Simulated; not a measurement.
# Pt4Hg2Se6N2Ag2O2C2, PBE: a self-consistent calculation at fixed positions

Program: an electronic-structure code (development build), plane waves with its own PAW datasets. The cell is a stack of two films. It was generated, and needn't be a real material.

## Input

Lengths are in Å, energies in eV and positions fractional. Keys for the starting density, mixing and convergence are left out.

```yaml
crystal:
  lattice:
    - [6.740233, 0.054835, 0.004246]
    - [-0.051242, -6.075596, 0.023249]
    - [0.005907, -0.034607, 9.37387]
  atoms:
    - { symbol: Pt, position: [0.51093, 0.537417, 0.590205] }
    - { symbol: Pt, position: [0.525807, 0.063749, 0.587281] }
    - { symbol: Pt, position: [0.03768, 0.555297, 0.609647] }
    - { symbol: Pt, position: [0.995954, 0.049628, 0.59383] }
    - { symbol: Hg, position: [0.179101, 0.879884, 0.141723] }
    - { symbol: Hg, position: [0.869249, 0.216413, 0.361534] }
    - { symbol: Se, position: [0.686792, 0.382947, 0.090854] }
    - { symbol: Se, position: [0.17613, 0.366943, 0.071102] }
    - { symbol: Se, position: [0.734556, 0.93243, 0.097823] }
    - { symbol: Se, position: [0.331338, 0.728807, 0.424682] }
    - { symbol: Se, position: [0.335149, 0.184657, 0.431369] }
    - { symbol: Se, position: [0.876399, 0.735359, 0.429514] }
    - { symbol: "N", position: [0.949907, 0.432961, 0.898632] }
    - { symbol: "N", position: [0.418238, 0.854071, 0.767565] }
    - { symbol: Ag, position: [0.693286, 0.614246, 0.849647] }
    - { symbol: Ag, position: [0.184289, 0.648714, 0.841614] }
    - { symbol: O, position: [0.93683, 0.011629, 0.974989] }
    - { symbol: O, position: [0.425361, 0.262606, 0.730612] }
    - { symbol: C, position: [0.965104, 0.220256, 0.928867] }
    - { symbol: C, position: [0.462856, 0.061393, 0.766936] }
kpoints:
  mp_grid: { grid: [3, 3, 2], shift: [0.5, 0.0, 0.5] }
magnetization:
  spin_polarized: false
scf:
  occupations: { method: fermi_dirac }
  lower_state_search: "off"
hamiltonian:
  pseudopotentials: { kind: paw }
  xc: pbe
basis:
  ecutwfc: 420
```

## Result

- Free energy: -128096.7750 eV per cell, -6404.8387 eV per atom (its zero depends on the PAW datasets)
- Energy extrapolated to zero smearing: -128096.5963 eV per cell
- Valence electrons: 276
- k-points at the start of the run: 9
- Spin: not polarised

Electrons near each atom are the smooth valence density's integral over a sphere (radii in Å: Pt 1.40, Hg 1.40, Se 1.40, N 1.02, Ag 1.40, O 0.95, C 1.06). The spheres may overlap, only waves up to 11 Å⁻¹ are summed, and the values aren't ionic charges.

| Atom | Electrons |
|---|---|
| Pt 1 | 16.96 |
| Pt 2 | 17.97 |
| Pt 3 | 16.95 |
| Pt 4 | 16.78 |
| Hg 5 | 18.50 |
| Hg 6 | 18.53 |
| Se 7 | 14.79 |
| Se 8 | 14.89 |
| Se 9 | 15.08 |
| Se 10 | 15.02 |
| Se 11 | 15.39 |
| Se 12 | 15.02 |
| N 13 | 5.12 |
| N 14 | 5.17 |
| Ag 15 | 18.04 |
| Ag 16 | 18.26 |
| O 17 | 5.88 |
| O 18 | 5.96 |
| C 19 | 4.69 |
| C 20 | 5.49 |

Long-wave Fourier components of the smooth valence density, as its integral over the cell times exp(-iG·r), in electrons:

| h k l | d, Å | Re | Im |
|---|---|---|---|
| 0 0 1 | 9.374 | -24.9 | 15.0 |
| 1 0 0 | 6.739 | 16.6 | -3.75 |
| 0 1 0 | 6.075 | -4.36 | 9.93 |
| 1 0 1 | 5.476 | 18.3 | -6.05 |
| 1 0 -1 | 5.468 | 8.16 | 26.1 |
| 0 1 1 | 5.115 | -29.7 | -22.6 |
| 0 1 -1 | 5.080 | 3.50 | 30.5 |
| 0 0 2 | 4.687 | 42.8 | -19.6 |
| 1 -1 0 | 4.550 | -8.97 | -3.53 |
| 1 1 0 | 4.476 | 13.5 | 3.92 |
| 1 -1 -1 | 4.101 | -1.73 | 7.44 |
| 1 -1 1 | 4.086 | 4.42 | 4.63 |
| 1 1 1 | 4.049 | -1.25 | -22.9 |
| 1 1 -1 | 4.029 | 10.1 | 11.2 |

This state isn't known to be the ground state.
